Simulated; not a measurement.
# In2F2O8, PBE: a self-consistent calculation at fixed positions

Program: an electronic-structure code (development build), plane waves with its own PAW datasets. The cell is a known structure type with other elements put in, then strained and with its atoms displaced. It was generated, and needn't be a real material.

## Input

Lengths are in Å, energies in eV and positions fractional. Keys for the starting density, mixing and convergence are left out.

```yaml
crystal:
  lattice:
    - [-0.036781, 5.836124, 0.095132]
    - [5.528949, -2.952811, 0.026894]
    - [1.90216, -0.087279, -4.576643]
  atoms:
    - { symbol: In, position: [0.524098, 0.474467, 0.984265] }
    - { symbol: In, position: [0.028063, 0.527007, 0.506776] }
    - { symbol: F, position: [0.219847, 0.028813, 0.740652] }
    - { symbol: F, position: [0.824778, 0.989483, 0.269344] }
    - { symbol: O, position: [0.175446, 0.172232, 0.964702] }
    - { symbol: O, position: [0.007113, 0.814838, 0.592972] }
    - { symbol: O, position: [0.812847, 0.806825, 0.033397] }
    - { symbol: O, position: [0.962646, 0.175793, 0.492546] }
    - { symbol: O, position: [0.480617, 0.240365, 0.543072] }
    - { symbol: O, position: [0.29461, 0.788907, 0.941238] }
    - { symbol: O, position: [0.499856, 0.759203, 0.489869] }
    - { symbol: O, position: [0.713123, 0.211982, 0.043201] }
kpoints:
  mp_grid: { grid: [4, 4, 4], shift: [0.5, 0.5, 0.5] }
magnetization:
  spin_polarized: false
scf:
  occupations: { method: fermi_dirac }
  lower_state_search: "off"
hamiltonian:
  pseudopotentials: { kind: paw }
  xc: pbe
basis:
  ecutwfc: 420
```

## Result

- Free energy: -17313.1603 eV per cell, -1442.7634 eV per atom (its zero depends on the PAW datasets)
- Energy extrapolated to zero smearing: -17312.9738 eV per cell
- Valence electrons: 88
- k-points at the start of the run: 32
- Spin: not polarised

Electrons near each atom are the smooth valence density's integral over a sphere (radii in Å: In 1.40, F 0.96, O 0.95). The spheres may overlap, only waves up to 11 Å⁻¹ are summed, and the values aren't ionic charges.

| Atom | Electrons |
|---|---|
| In 1 | 11.42 |
| In 2 | 11.34 |
| F 3 | 6.57 |
| F 4 | 6.41 |
| O 5 | 5.40 |
| O 6 | 5.41 |
| O 7 | 5.36 |
| O 8 | 5.35 |
| O 9 | 5.39 |
| O 10 | 5.24 |
| O 11 | 5.28 |
| O 12 | 5.28 |

Long-wave Fourier components of the smooth valence density, as its integral over the cell times exp(-iG·r), in electrons:

| h k l | d, Å | Re | Im |
|---|---|---|---|
| 0 1 0 | 5.117 | 4.41 | -0.17 |
| 1 0 0 | 5.069 | 5.55 | -0.07 |
| 1 -1 0 | 5.066 | 8.02 | -3.22 |
| 0 0 1 | 4.600 | -0.81 | 5.61 |
| 0 1 1 | 4.307 | 0.06 | -2.64 |
| 1 -1 -1 | 3.835 | -0.13 | -4.55 |
| 1 0 1 | 3.705 | 0.36 | 2.01 |
| 1 0 -1 | 3.170 | -27.8 | 2.93 |
| 1 -1 1 | 3.095 | 25.5 | -3.69 |
| 1 -2 -1 | 2.976 | -20.7 | 1.91 |
| 1 1 0 | 2.946 | 7.86 | 2.04 |
| 1 -2 0 | 2.944 | 9.72 | 4.44 |
| 0 1 -1 | 2.924 | 1.20 | -1.88 |
| 2 -1 0 | 2.917 | -13.9 | 6.17 |

This state isn't known to be the ground state.
